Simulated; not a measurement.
# Cr4Si2O8, PBE: a self-consistent calculation at fixed positions

Program: an electronic-structure code (development build), plane waves with its own PAW datasets. The cell matches entry 9006640 of the Crystallography Open Database, at 1.028 times its volume per atom.

## Input

Lengths are in Å, energies in eV and positions fractional. Keys for the starting density, mixing and convergence are left out.

```yaml
crystal:
  lattice:
    - [-2.876666, 0.0, 4.836766]
    - [2.876666, 0.0, 4.836766]
    - [2.876666, 5.634289, 0.0]
  atoms:
    - { symbol: Cr, position: [0.48166, 0.48166, 0.25] }
    - { symbol: Cr, position: [0.76834, 0.76834, 0.25] }
    - { symbol: Cr, position: [0.51834, 0.51834, 0.75] }
    - { symbol: Cr, position: [0.23166, 0.23166, 0.75] }
    - { symbol: Si, position: [0.125, 0.125, 0.25] }
    - { symbol: Si, position: [0.875, 0.875, 0.75] }
    - { symbol: O, position: [0.32268, 0.13702, 0.09838] }
    - { symbol: O, position: [0.13702, 0.32268, 0.40162] }
    - { symbol: O, position: [0.2646, 0.7757, 0.40162] }
    - { symbol: O, position: [0.7757, 0.2646, 0.09838] }
    - { symbol: O, position: [0.67732, 0.86298, 0.90162] }
    - { symbol: O, position: [0.86298, 0.67732, 0.59838] }
    - { symbol: O, position: [0.7354, 0.2243, 0.59838] }
    - { symbol: O, position: [0.2243, 0.7354, 0.90162] }
kpoints:
  mp_grid: { grid: [4, 4, 3], shift: [0.5, 0.5, 0.5] }
magnetization:
  spin_polarized: false
scf:
  occupations: { method: fermi_dirac }
  lower_state_search: "off"
hamiltonian:
  pseudopotentials: { kind: paw }
  xc: pbe
basis:
  ecutwfc: 420
```

## Result

- Free energy: -19322.1885 eV per cell, -1380.1563 eV per atom (its zero depends on the PAW datasets)
- Energy extrapolated to zero smearing: -19321.8374 eV per cell
- Valence electrons: 112
- k-points at the start of the run: 16
- Spin: not polarised

Electrons near each atom are the smooth valence density's integral over a sphere (radii in Å: Cr 1.40, Si 1.40, O 0.95). The spheres may overlap, only waves up to 11 Å⁻¹ are summed, and the values aren't ionic charges.

| Atom | Electrons |
|---|---|
| Cr 1 | 13.34 |
| Cr 2 | 13.34 |
| Cr 3 | 13.34 |
| Cr 4 | 13.34 |
| Si 5 | 7.00 |
| Si 6 | 7.00 |
| O 7 | 5.82 |
| O 8 | 5.82 |
| O 9 | 5.82 |
| O 10 | 5.82 |
| O 11 | 5.82 |
| O 12 | 5.82 |
| O 13 | 5.82 |
| O 14 | 5.82 |

Long-wave Fourier components of the smooth valence density, as its integral over the cell times exp(-iG·r), in electrons:

| h k l | d, Å | Re | Im |
|---|---|---|---|
| 0 1 0 | 4.528 | -14.2 | 0.00 |
| 0 1 1 | 4.528 | 14.2 | 0.00 |
| 1 0 0 | 4.528 | -14.2 | 0.00 |
| 1 0 -1 | 4.528 | -14.2 | 0.00 |
| 1 1 1 | 3.670 | 0.48 | 0.00 |
| 1 1 -1 | 3.670 | -0.48 | 0.00 |
| 0 1 2 | 2.991 | 0.46 | 0.00 |
| 0 1 -1 | 2.991 | -0.46 | 0.00 |
| 1 0 1 | 2.991 | 0.46 | 0.00 |
| 1 0 -2 | 2.991 | 0.46 | 0.00 |
| 0 0 2 | 2.817 | -26.3 | 0.00 |
| 1 2 0 | 2.729 | -27.8 | 0.00 |
| 1 2 1 | 2.729 | -27.8 | 0.00 |
| 2 1 0 | 2.729 | -27.8 | 0.00 |

This state isn't known to be the ground state.
